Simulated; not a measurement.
# Co2Ta4, PBE with spin-orbit coupling: a self-consistent calculation at fixed positions

Program: an electronic-structure code (development build), plane waves with its own PAW datasets. The cell is strained, with displaced atoms. It was generated, and needn't be a real material.

## Input

Lengths are in Å, energies in eV and positions fractional. Keys for the starting density, mixing and convergence are left out.

```yaml
crystal:
  lattice:
    - [-0.013218, 0.098081, 4.769324]
    - [3.212242, -3.262497, 2.316166]
    - [3.033179, 3.070216, -2.332436]
  atoms:
    - { symbol: Co, position: [0.269337, 0.002886, 0.011096] }
    - { symbol: Co, position: [0.743721, 0.023131, 0.994269] }
    - { symbol: Ta, position: [0.670703, 0.488135, 0.830066] }
    - { symbol: Ta, position: [0.164699, 0.178803, 0.497155] }
    - { symbol: Ta, position: [0.312621, 0.517874, 0.180276] }
    - { symbol: Ta, position: [0.85209, 0.792376, 0.492252] }
kpoints:
  mp_grid: { grid: [5, 4, 4], shift: [0.0, 0.0, 0.5] }
magnetization:
  noncollinear: true
  spin_orbit: true
scf:
  occupations: { method: cold, width: 0.0292 }
hamiltonian:
  pseudopotentials: { kind: paw_fr }
  xc: pbe
basis:
  ecutwfc: 420
```

## Result

- Free energy: -50073.0790 eV per cell, -8345.5132 eV per atom (its zero depends on the PAW datasets)
- Energy extrapolated to zero smearing: -50073.0791 eV per cell
- Valence electrons: 86
- k-points at the start of the run: 40
- Spin: spinor wavefunctions, with every site's spin moment under 0.01 μB

Electrons near each atom are the smooth valence density's integral over a sphere (radii in Å: Co 1.39, Ta 1.40). The spheres may overlap, only waves up to 11 Å⁻¹ are summed, and the values aren't ionic charges.

| Atom | Electrons |
|---|---|
| Co 1 | 17.24 |
| Co 2 | 17.25 |
| Ta 3 | 11.26 |
| Ta 4 | 11.28 |
| Ta 5 | 11.28 |
| Ta 6 | 11.25 |

Long-wave Fourier components of the smooth valence density, as its integral over the cell times exp(-iG·r), in electrons:

| h k l | d, Å | Re | Im |
|---|---|---|---|
| 0 1 0 | 4.614 | 17.2 | -1.45 |
| 0 0 1 | 4.343 | 19.2 | -1.39 |
| 1 0 0 | 3.900 | -0.15 | -0.80 |
| 1 0 -1 | 3.794 | -0.09 | 1.71 |
| 1 1 0 | 3.781 | -1.67 | -0.02 |
| 1 1 -1 | 3.757 | 1.71 | -0.65 |
| 0 1 -1 | 3.209 | 13.2 | -2.11 |
| 0 1 1 | 3.118 | 16.1 | -2.87 |
| 1 -1 0 | 2.537 | 10.3 | -1.32 |
| 1 -1 -1 | 2.484 | -18.5 | 0.88 |
| 1 2 -1 | 2.453 | 16.2 | 0.68 |
| 1 0 1 | 2.440 | -18.1 | 0.08 |
| 1 2 0 | 2.439 | -14.1 | -1.49 |
| 1 1 1 | 2.390 | 13.6 | 0.63 |

This state isn't known to be the ground state.
